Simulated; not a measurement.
# Pt6Dy5Si6, a composed functional: a self-consistent calculation at fixed positions

Program: an electronic-structure code (development build), plane waves with its own PAW datasets. The system is an isolated atom, molecule or cluster in a periodic box.

## Input

Lengths are in Å, energies in eV and positions fractional. Keys for the starting density, mixing and convergence are left out.

```yaml
crystal:
  lattice:
    - [17.363452, 0.0, 0.0]
    - [0.0, 17.363452, 0.0]
    - [0.0, 0.0, 17.363452]
  atoms:
    - { symbol: Pt, position: [0.428211369, 0.5, 0.340868866] }
    - { symbol: Dy, position: [0.308051789, 0.5, 0.457204301] }
    - { symbol: Dy, position: [0.5, 0.5, 0.5] }
    - { symbol: Pt, position: [0.384447177, 0.382560183, 0.545829111] }
    - { symbol: Si, position: [0.427443576, 0.382560183, 0.404406542] }
    - { symbol: Si, position: [0.38521497, 0.5, 0.609366787] }
    - { symbol: Pt, position: [0.384447177, 0.617439817, 0.545829111] }
    - { symbol: Si, position: [0.427443576, 0.617439817, 0.404406542] }
    - { symbol: Si, position: [0.577163181, 0.5, 0.347837514] }
    - { symbol: Dy, position: [0.504606757, 0.382560183, 0.662164546] }
    - { symbol: Dy, position: [0.691948211, 0.5, 0.457204301] }
    - { symbol: Pt, position: [0.576395388, 0.382560183, 0.41137519] }
    - { symbol: Pt, position: [0.62015958, 0.5, 0.616335435] }
    - { symbol: Si, position: [0.619391787, 0.382560183, 0.552797759] }
    - { symbol: Dy, position: [0.504606757, 0.617439817, 0.662164546] }
    - { symbol: Pt, position: [0.576395388, 0.617439817, 0.41137519] }
    - { symbol: Si, position: [0.619391787, 0.617439817, 0.552797759] }
kpoints:
  mp_grid: { grid: [1, 1, 1], shift: [0.0, 0.0, 0.0] }
magnetization:
  spin_polarized: false
scf:
  occupations: { method: fermi_dirac }
  lower_state_search: "off"
hamiltonian:
  pseudopotentials: { kind: paw }
  xc: { exchange: { rpw86: 0.28, slater: 0.72 }, correlation: pbesol }
basis:
  ecutwfc: 420
```

## Result

- Free energy: -129545.7250 eV per cell, -7620.3368 eV per atom (its zero depends on the PAW datasets)
- Energy extrapolated to zero smearing: -129543.6506 eV per cell
- Valence electrons: 232
- k-points at the start of the run: 1
- Spin: not polarised

Electrons near each atom are the smooth valence density's integral over a sphere (radii in Å: Pt 1.40, Dy 1.40, Si 1.40). The spheres may overlap, only waves up to 11 Å⁻¹ are summed, and the values aren't ionic charges.

| Atom | Electrons |
|---|---|
| Pt 1 | 17.11 |
| Dy 2 | 17.98 |
| Dy 3 | 18.16 |
| Pt 4 | 17.02 |
| Si 5 | 3.32 |
| Si 6 | 3.60 |
| Pt 7 | 17.02 |
| Si 8 | 3.32 |
| Si 9 | 3.59 |
| Dy 10 | 17.94 |
| Dy 11 | 17.99 |
| Pt 12 | 17.00 |
| Pt 13 | 17.14 |
| Si 14 | 3.38 |
| Dy 15 | 17.94 |
| Pt 16 | 17.00 |
| Si 17 | 3.38 |

Long-wave Fourier components of the smooth valence density, as its integral over the cell times exp(-iG·r), in electrons:

| h k l | d, Å | Re | Im |
|---|---|---|---|
| 0 0 1 | 17.363 | -184 | 8.56 |
| 0 1 0 | 17.363 | -195 | 0.00 |
| 1 0 0 | 17.363 | -179 | -0.48 |
| 0 1 1 | 12.278 | 155 | -2.88 |
| 0 1 -1 | 12.278 | 155 | 2.88 |
| 1 0 1 | 12.278 | 136 | -10.1 |
| 1 0 -1 | 12.278 | 138 | 14.0 |
| 1 1 0 | 12.278 | 147 | -0.59 |
| 1 -1 0 | 12.278 | 147 | -0.59 |
| 1 1 1 | 10.025 | -110 | 6.19 |
| 1 1 -1 | 10.025 | -117 | -7.07 |
| 1 -1 1 | 10.025 | -110 | 6.19 |
| 1 -1 -1 | 10.025 | -117 | -7.07 |
| 0 0 2 | 8.682 | 79.5 | -2.27 |

This state isn't known to be the ground state.
